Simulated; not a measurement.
# Cd4As2F10, a composed functional: a self-consistent calculation at fixed positions

Program: an electronic-structure code (development build), plane waves with its own PAW datasets. The cell is a slab in vacuum. It was generated, and needn't be a real material.

## Input

Lengths are in Å, energies in eV and positions fractional. Keys for the starting density, mixing and convergence are left out.

```yaml
crystal:
  lattice:
    - [6.512397, 0.0, 0.0]
    - [1.80715, 7.158354, 0.0]
    - [0.0, 0.0, 22.74207825]
  atoms:
    - { symbol: Cd, position: [0.748266, 0.419746, 0.46911074] }
    - { symbol: Cd, position: [0.234881, 0.382871, 0.53100186] }
    - { symbol: Cd, position: [0.267598, 0.171724, 0.37375652] }
    - { symbol: Cd, position: [0.709402, 0.619365, 0.62624348] }
    - { symbol: As, position: [0.725488, 0.107327, 0.59686334] }
    - { symbol: As, position: [0.232794, 0.694116, 0.41511883] }
    - { symbol: F, position: [0.021186, 0.997875, 0.56688152] }
    - { symbol: F, position: [0.939056, 0.798606, 0.42879626] }
    - { symbol: F, position: [0.57717, 0.93358, 0.62003248] }
    - { symbol: F, position: [0.387518, 0.877776, 0.38022085] }
    - { symbol: F, position: [0.621597, 0.208254, 0.52643263] }
    - { symbol: F, position: [0.378483, 0.559938, 0.47628301] }
    - { symbol: F, position: [0.232603, 0.310819, 0.62346662] }
    - { symbol: F, position: [0.756527, 0.491766, 0.3794538] }
    - { symbol: F, position: [0.086315, 0.259966, 0.4595402] }
    - { symbol: F, position: [0.848897, 0.570822, 0.5382072] }
kpoints:
  mp_grid: { grid: [3, 3, 1], shift: [0.5, 0.0, 0.0] }
magnetization:
  spin_polarized: false
scf:
  occupations: { method: fermi_dirac }
  lower_state_search: "off"
hamiltonian:
  pseudopotentials: { kind: paw }
  xc: { exchange: r2scan, correlation: pbe }
efield:
  axis: 3
  dipole_correction: true
basis:
  ecutwfc: 500
```

## Result

- Free energy: -50889.6349 eV per cell, -3180.6022 eV per atom (its zero depends on the PAW datasets)
- Energy extrapolated to zero smearing: -50889.5594 eV per cell
- Valence electrons: 180
- k-points at the start of the run: 5
- Spin: not polarised

Electrons near each atom are the smooth valence density's integral over a sphere (radii in Å: Cd 1.40, As 1.40, F 0.96). The spheres may overlap, only waves up to 11 Å⁻¹ are summed, and the values aren't ionic charges.

| Atom | Electrons |
|---|---|
| Cd 1 | 18.62 |
| Cd 2 | 18.52 |
| Cd 3 | 18.54 |
| Cd 4 | 18.58 |
| As 5 | 14.16 |
| As 6 | 14.13 |
| F 7 | 6.64 |
| F 8 | 6.68 |
| F 9 | 6.73 |
| F 10 | 6.71 |
| F 11 | 6.77 |
| F 12 | 6.80 |
| F 13 | 6.66 |
| F 14 | 6.68 |
| F 15 | 6.73 |
| F 16 | 6.74 |

Long-wave Fourier components of the smooth valence density, as its integral over the cell times exp(-iG·r), in electrons:

| h k l | d, Å | Re | Im |
|---|---|---|---|
| 0 0 1 | 22.742 | -152 | 0.89 |
| 0 0 2 | 11.371 | 82.4 | -0.69 |
| 0 0 3 | 7.581 | -7.73 | -0.82 |
| 0 1 0 | 7.158 | -29.2 | -21.0 |
| 0 1 1 | 6.828 | 28.1 | 18.9 |
| 0 1 -1 | 6.828 | 30.0 | 21.3 |
| 1 0 0 | 6.314 | -2.59 | 1.95 |
| 1 0 1 | 6.084 | -30.5 | -5.82 |
| 1 0 -1 | 6.084 | 28.8 | 2.34 |
| 0 1 2 | 6.058 | -31.8 | -19.9 |
| 0 1 -2 | 6.058 | -25.8 | -16.5 |
| 0 0 4 | 5.686 | -37.8 | 2.84 |
| 1 0 2 | 5.520 | 50.6 | 7.31 |
| 1 0 -2 | 5.520 | -33.5 | -4.97 |

This state isn't known to be the ground state.
